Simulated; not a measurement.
# Ni4O4Ga4, PBE +U: a self-consistent calculation at fixed positions

Program: an electronic-structure code (development build), plane waves with its own PAW datasets. The cell is a known structure type with other elements put in, at an estimated volume. It was generated, and needn't be a real material.

## Input

Lengths are in Å, energies in eV and positions fractional. Keys for the starting density, mixing and convergence are left out.

```yaml
crystal:
  lattice:
    - [3.51468305, 0.0, 0.0]
    - [0.0, 6.18584087, 0.0]
    - [0.0, 0.0, 7.16995228]
  atoms:
    - { symbol: Ni, position: [0.0, 0.25, 0.097], spin: 2.0 }
    - { symbol: Ni, position: [0.0, 0.75, 0.097], spin: 2.0 }
    - { symbol: Ni, position: [0.5, 0.0, 0.903], spin: 2.0 }
    - { symbol: Ni, position: [0.5, 0.5, 0.903], spin: 2.0 }
    - { symbol: O, position: [0.0, 0.0, 0.917] }
    - { symbol: O, position: [0.0, 0.5, 0.917] }
    - { symbol: O, position: [0.5, 0.25, 0.083] }
    - { symbol: O, position: [0.5, 0.75, 0.083] }
    - { symbol: Ga, position: [0.0, 0.0, 0.305] }
    - { symbol: Ga, position: [0.0, 0.5, 0.305] }
    - { symbol: Ga, position: [0.5, 0.25, 0.695] }
    - { symbol: Ga, position: [0.5, 0.75, 0.695] }
kpoints:
  mp_grid: { grid: [5, 3, 3], shift: [0.5, 0.5, 0.0] }
magnetization:
  spin_polarized: true
scf:
  occupations: { method: methfessel_paxton, width: 0.0231 }
hamiltonian:
  pseudopotentials: { kind: paw }
  xc: pbe
  hubbard:
    projectors: all-electron-ortho-atomic
    sites: [{ species: Ni, l: d, u_eff: 5.9 }]
total_charge: 2
basis:
  ecutwfc: 420
```

## Result

- Free energy: -40761.0804 eV per cell, -3396.7567 eV per atom (its zero depends on the PAW datasets)
- Energy extrapolated to zero smearing: -40761.0805 eV per cell
- Valence electrons: 146
- k-points at the start of the run: 12
- Spin: collinear
- Total spin moment of the cell: about 3.7 μB

Electrons near each atom are the smooth valence density's integral over a sphere (radii in Å: Ni 1.38, O 0.95, Ga 1.40). The spheres may overlap, only waves up to 11 Å⁻¹ are summed, and the values aren't ionic charges. The spin moments are the program's own, from other spheres that don't overlap.

| Atom | Electrons | Spin moment, μB |
|---|---|---|
| Ni 1 | 19.15 | 0.73 |
| Ni 2 | 19.15 | 0.73 |
| Ni 3 | 19.15 | 0.73 |
| Ni 4 | 19.15 | 0.73 |
| O 5 | 5.76 | 0.10 |
| O 6 | 5.76 | 0.10 |
| O 7 | 5.76 | 0.10 |
| O 8 | 5.76 | 0.10 |
| Ga 9 | 11.93 | 0.01 |
| Ga 10 | 11.93 | 0.01 |
| Ga 11 | 11.93 | 0.01 |
| Ga 12 | 11.93 | 0.01 |

Long-wave Fourier components of the smooth valence density, as its integral over the cell times exp(-iG·r), in electrons:

| h k l | d, Å | Re | Im |
|---|---|---|---|
| 0 0 1 | 7.170 | 59.3 | 0.00 |
| 0 0 2 | 3.585 | -0.79 | 0.00 |
| 1 0 1 | 3.156 | 0.00 | -57.9 |
| 1 0 -1 | 3.156 | 0.00 | 57.9 |
| 0 2 1 | 2.840 | 0.00 | 6.21 |
| 0 2 -1 | 2.840 | 0.00 | -6.21 |
| 1 0 2 | 2.510 | 0.00 | -12.4 |
| 1 0 -2 | 2.510 | 0.00 | 12.4 |
| 0 0 3 | 2.390 | 14.5 | 0.00 |
| 0 2 2 | 2.342 | 0.00 | 76.3 |
| 0 2 -2 | 2.342 | 0.00 | -76.3 |
| 1 2 0 | 2.322 | -1.72 | 0.00 |
| 1 -2 0 | 2.322 | -1.72 | 0.00 |
| 1 2 1 | 2.209 | -35.5 | 0.00 |

This state isn't known to be the ground state.
